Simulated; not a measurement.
# Bi2Fe2O6, r2SCAN: a self-consistent calculation at fixed positions

Program: an electronic-structure code (development build), plane waves with its own PAW datasets. The cell matches entry 2102917 of the Crystallography Open Database, at 0.960 times its volume per atom.

## Input

Lengths are in Å, energies in eV and positions fractional. Keys for the starting density, mixing and convergence are left out.

```yaml
crystal:
  lattice:
    - [2.76808214, 1.59815287, 4.59452424]
    - [-2.76808214, 1.59815287, 4.59452424]
    - [0.0, -3.19629587, 4.59452424]
  atoms:
    - { symbol: Bi, position: [0.0, 0.0, 0.0] }
    - { symbol: Bi, position: [0.5, 0.5, 0.5] }
    - { symbol: Fe, position: [0.22236, 0.22236, 0.22236] }
    - { symbol: Fe, position: [0.72236, 0.72236, 0.72236] }
    - { symbol: O, position: [0.40324, 0.52224, 0.93754] }
    - { symbol: O, position: [0.93754, 0.40324, 0.52224] }
    - { symbol: O, position: [0.52224, 0.93754, 0.40324] }
    - { symbol: O, position: [0.43754, 0.02224, 0.90324] }
    - { symbol: O, position: [0.02224, 0.90324, 0.43754] }
    - { symbol: O, position: [0.90324, 0.43754, 0.02224] }
kpoints:
  mp_grid: { grid: [4, 4, 4], shift: [0.5, 0.5, 0.5] }
magnetization:
  spin_polarized: false
scf:
  occupations: { method: cold, width: 0.0807 }
  lower_state_search: "off"
hamiltonian:
  pseudopotentials: { kind: paw }
  xc: r2scan
basis:
  ecutwfc: 500
```

## Result

- Free energy: -37201.0101 eV per cell, -3720.1010 eV per atom (its zero depends on the PAW datasets)
- Energy extrapolated to zero smearing: -37201.0108 eV per cell
- Valence electrons: 98
- k-points at the start of the run: 10
- Spin: not polarised

Electrons near each atom are the smooth valence density's integral over a sphere (radii in Å: Bi 1.40, Fe 1.40, O 0.95). The spheres may overlap, only waves up to 11 Å⁻¹ are summed, and the values aren't ionic charges.

| Atom | Electrons |
|---|---|
| Bi 1 | 12.60 |
| Bi 2 | 12.60 |
| Fe 3 | 16.21 |
| Fe 4 | 16.21 |
| O 5 | 5.68 |
| O 6 | 5.68 |
| O 7 | 5.68 |
| O 8 | 5.68 |
| O 9 | 5.68 |
| O 10 | 5.68 |

Long-wave Fourier components of the smooth valence density, as its integral over the cell times exp(-iG·r), in electrons:

| h k l | d, Å | Re | Im |
|---|---|---|---|
| 1 0 1 | 3.936 | -10.7 | -15.2 |
| 0 1 1 | 3.936 | -10.7 | -15.2 |
| 1 1 0 | 3.936 | -10.7 | -15.2 |
| 1 1 2 | 2.798 | 26.6 | 7.96 |
| 1 2 1 | 2.798 | 26.6 | 7.96 |
| 2 1 1 | 2.798 | 26.6 | 7.96 |
| 0 1 -1 | 2.768 | 26.6 | 0.00 |
| 1 0 -1 | 2.768 | 26.6 | 0.00 |
| 1 -1 0 | 2.768 | 26.6 | 0.00 |
| 0 1 2 | 2.371 | -7.94 | 6.75 |
| 2 0 1 | 2.371 | -7.94 | 6.75 |
| 2 1 0 | 2.371 | 7.94 | -6.75 |
| 0 2 1 | 2.371 | 7.94 | -6.75 |
| 1 0 2 | 2.371 | 7.94 | -6.75 |

This state isn't known to be the ground state.
